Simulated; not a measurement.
# Y2Hg2, r2SCAN with spin-orbit coupling: a self-consistent calculation at fixed positions

Program: an electronic-structure code (development build), plane waves with its own PAW datasets. The cell is strained, with displaced atoms. It was generated, and needn't be a real material.

## Input

Lengths are in Å, energies in eV and positions fractional. Keys for the starting density, mixing and convergence are left out.

```yaml
crystal:
  lattice:
    - [3.87344, 0.065753, -3.745713]
    - [0.027301, 3.775138, -0.038452]
    - [3.754307, -0.011152, 3.62658]
  atoms:
    - { symbol: "Y", position: [0.01867, 0.530215, 0.566551] }
    - { symbol: "Y", position: [0.503937, 0.526423, 0.04641] }
    - { symbol: Hg, position: [0.087765, 0.984145, 0.960701] }
    - { symbol: Hg, position: [0.506032, 0.001713, 0.493071] }
kpoints:
  mp_grid: { grid: [4, 5, 4], shift: [0.0, 0.5, 0.0] }
magnetization:
  noncollinear: true
  spin_orbit: true
scf:
  occupations: { method: methfessel_paxton, width: 0.1689 }
hamiltonian:
  pseudopotentials: { kind: paw_fr }
  xc: r2scan
basis:
  ecutwfc: 500
```

## Result

- Free energy: -35317.8069 eV per cell, -8829.4517 eV per atom (its zero depends on the PAW datasets)
- Energy extrapolated to zero smearing: -35317.8072 eV per cell
- Valence electrons: 62
- k-points at the start of the run: 42
- Spin: spinor wavefunctions, with every site's spin moment under 0.01 μB

Electrons near each atom are the smooth valence density's integral over a sphere (radii in Å: Y 1.40, Hg 1.40). The spheres may overlap, only waves up to 11 Å⁻¹ are summed, and the values aren't ionic charges.

| Atom | Electrons |
|---|---|
| Y 1 | 8.81 |
| Y 2 | 8.79 |
| Hg 3 | 18.80 |
| Hg 4 | 18.72 |

Long-wave Fourier components of the smooth valence density, as its integral over the cell times exp(-iG·r), in electrons:

| h k l | d, Å | Re | Im |
|---|---|---|---|
| 1 0 0 | 5.384 | -2.59 | -9.10 |
| 0 0 1 | 5.217 | -0.14 | 4.38 |
| 1 0 1 | 3.812 | 17.1 | 1.08 |
| 0 1 0 | 3.774 | 16.6 | 3.65 |
| 1 0 -1 | 3.684 | 12.4 | -15.3 |
| 1 1 0 | 3.127 | -1.12 | -4.32 |
| 0 1 -1 | 3.065 | -0.23 | -0.61 |
| 1 -1 0 | 3.055 | -2.66 | -6.92 |
| 0 1 1 | 3.051 | -1.17 | 3.20 |
| 1 1 1 | 2.701 | 29.8 | -7.43 |
| 2 0 0 | 2.692 | 25.3 | -12.2 |
| 1 -1 1 | 2.664 | 30.0 | -6.37 |
| 1 1 -1 | 2.663 | 28.5 | -7.26 |
| 1 -1 -1 | 2.610 | 25.4 | -5.45 |

This state isn't known to be the ground state.
